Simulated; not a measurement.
# Se2Cd2La, PBE: a self-consistent calculation at fixed positions

Program: an electronic-structure code (development build), plane waves with its own PAW datasets. The cell is a known structure type with other elements put in, then strained and with its atoms displaced. It was generated, and needn't be a real material.

## Input

Lengths are in Å, energies in eV and positions fractional. Keys for the starting density, mixing and convergence are left out.

```yaml
crystal:
  lattice:
    - [4.57791, 0.074376, -0.016907]
    - [-2.224543, 3.973712, 0.006138]
    - [-0.02766, -0.004373, 7.600419]
  atoms:
    - { symbol: Se, position: [0.316726, 0.665861, 0.242826] }
    - { symbol: Se, position: [0.679583, 0.339963, 0.758463] }
    - { symbol: Cd, position: [0.327079, 0.661667, 0.626903] }
    - { symbol: Cd, position: [0.655162, 0.32275, 0.372641] }
    - { symbol: La, position: [0.999533, 0.007698, 0.003635] }
kpoints:
  mp_grid: { grid: [5, 5, 3], shift: [0.0, 0.5, 0.0] }
magnetization:
  spin_polarized: false
scf:
  occupations: { method: fermi_dirac }
  lower_state_search: "off"
hamiltonian:
  pseudopotentials: { kind: paw }
  xc: pbe
basis:
  ecutwfc: 420
```

## Result

- Free energy: -33700.1918 eV per cell, -6740.0384 eV per atom (its zero depends on the PAW datasets)
- Energy extrapolated to zero smearing: -33700.1336 eV per cell
- Valence electrons: 83
- k-points at the start of the run: 38
- Spin: not polarised

Electrons near each atom are the smooth valence density's integral over a sphere (radii in Å: Se 1.40, Cd 1.40, La 1.40). The spheres may overlap, only waves up to 11 Å⁻¹ are summed, and the values aren't ionic charges.

| Atom | Electrons |
|---|---|
| Se 1 | 15.01 |
| Se 2 | 14.99 |
| Cd 3 | 18.67 |
| Cd 4 | 18.68 |
| La 5 | 8.15 |

Long-wave Fourier components of the smooth valence density, as its integral over the cell times exp(-iG·r), in electrons:

| h k l | d, Å | Re | Im |
|---|---|---|---|
| 0 0 1 | 7.600 | -15.4 | -0.25 |
| 1 0 0 | 4.031 | -20.9 | -1.01 |
| 0 1 0 | 4.009 | -22.6 | -0.79 |
| 1 -1 0 | 3.920 | -24.0 | -0.24 |
| 0 0 2 | 3.800 | -20.0 | -0.06 |
| 1 0 -1 | 3.571 | 18.9 | 0.05 |
| 1 0 1 | 3.551 | 11.7 | 1.38 |
| 0 1 -1 | 3.548 | 12.6 | 1.53 |
| 0 1 1 | 3.545 | 16.3 | -1.24 |
| 1 -1 -1 | 3.492 | 13.1 | -0.17 |
| 1 -1 1 | 3.476 | 16.0 | 0.57 |
| 1 0 -2 | 2.775 | 36.0 | 1.55 |
| 0 1 -2 | 2.759 | -9.44 | -1.10 |
| 0 1 2 | 2.757 | 38.2 | 0.52 |

This state isn't known to be the ground state.
